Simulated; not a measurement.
# Re2Ga2Si2, a composed functional: a self-consistent calculation at fixed positions

Program: an electronic-structure code (development build), plane waves with its own PAW datasets. The cell matches entry 4345680 of the Crystallography Open Database, at 1.005 times its volume per atom.

## Input

Lengths are in Å, energies in eV and positions fractional. Keys for the starting density, mixing and convergence are left out.

```yaml
crystal:
  lattice:
    - [3.199382, 0.0, 0.0]
    - [0.0, 3.199382, 0.0]
    - [0.0, 0.0, 8.067066]
  atoms:
    - { symbol: Re, position: [0.75, 0.75, 0.73063] }
    - { symbol: Re, position: [0.25, 0.25, 0.26937] }
    - { symbol: Ga, position: [0.25, 0.25, 0.9146] }
    - { symbol: Ga, position: [0.75, 0.75, 0.0854] }
    - { symbol: Si, position: [0.75, 0.75, 0.4152] }
    - { symbol: Si, position: [0.25, 0.25, 0.5848] }
kpoints:
  mp_grid: { grid: [4, 4, 1], shift: [0, 0, 0] }
magnetization:
  spin_polarized: false
scf:
  occupations: { method: fermi_dirac }
hamiltonian:
  pseudopotentials: { kind: paw }
  xc:
    exchange: pbe
    correlation: pbe
    exx: { coeff: 0.461, omega: 0.319 }
basis:
  ecutwfc: 420
```

## Result

The hybrid ran on the mesh above. Its free energy and density were then corrected to a 6×6×3 mesh, by adding the change that a PBE run showed between the two meshes.

- Free energy: -30584.3299 eV per cell, -5097.3883 eV per atom (its zero depends on the PAW datasets)
- Valence electrons: 64
- k-points at the start of the run: 6
- Spin: not polarised

Electrons near each atom are the smooth valence density's integral over a sphere (radii in Å: Re 1.40, Ga 1.40, Si 1.40). The spheres may overlap, only waves up to 11 Å⁻¹ are summed, and the values aren't ionic charges.

| Atom | Electrons |
|---|---|
| Re 1 | 13.93 |
| Re 2 | 13.93 |
| Ga 3 | 12.38 |
| Ga 4 | 12.38 |
| Si 5 | 3.92 |
| Si 6 | 3.92 |

Long-wave Fourier components of the smooth valence density, as its integral over the cell times exp(-iG·r), in electrons:

| h k l | d, Å | Re | Im |
|---|---|---|---|
| 0 0 1 | 8.067 | 11.9 | 0.00 |
| 0 0 2 | 4.034 | -8.75 | 0.00 |
| 0 1 1 | 2.974 | -5.96 | 0.00 |
| 0 1 -1 | 2.974 | 5.96 | 0.00 |
| 1 0 1 | 2.974 | -5.96 | 0.00 |
| 1 0 -1 | 2.974 | 5.96 | 0.00 |
| 0 0 3 | 2.689 | 4.64 | 0.00 |
| 0 1 2 | 2.507 | 16.7 | 0.00 |
| 0 1 -2 | 2.507 | -16.7 | 0.00 |
| 1 0 2 | 2.507 | 16.7 | 0.00 |
| 1 0 -2 | 2.507 | -16.7 | 0.00 |
| 1 1 0 | 2.262 | -27.0 | 0.00 |
| 1 -1 0 | 2.262 | 27.0 | 0.00 |
| 1 1 1 | 2.178 | -11.1 | 0.00 |

This state isn't known to be the ground state.
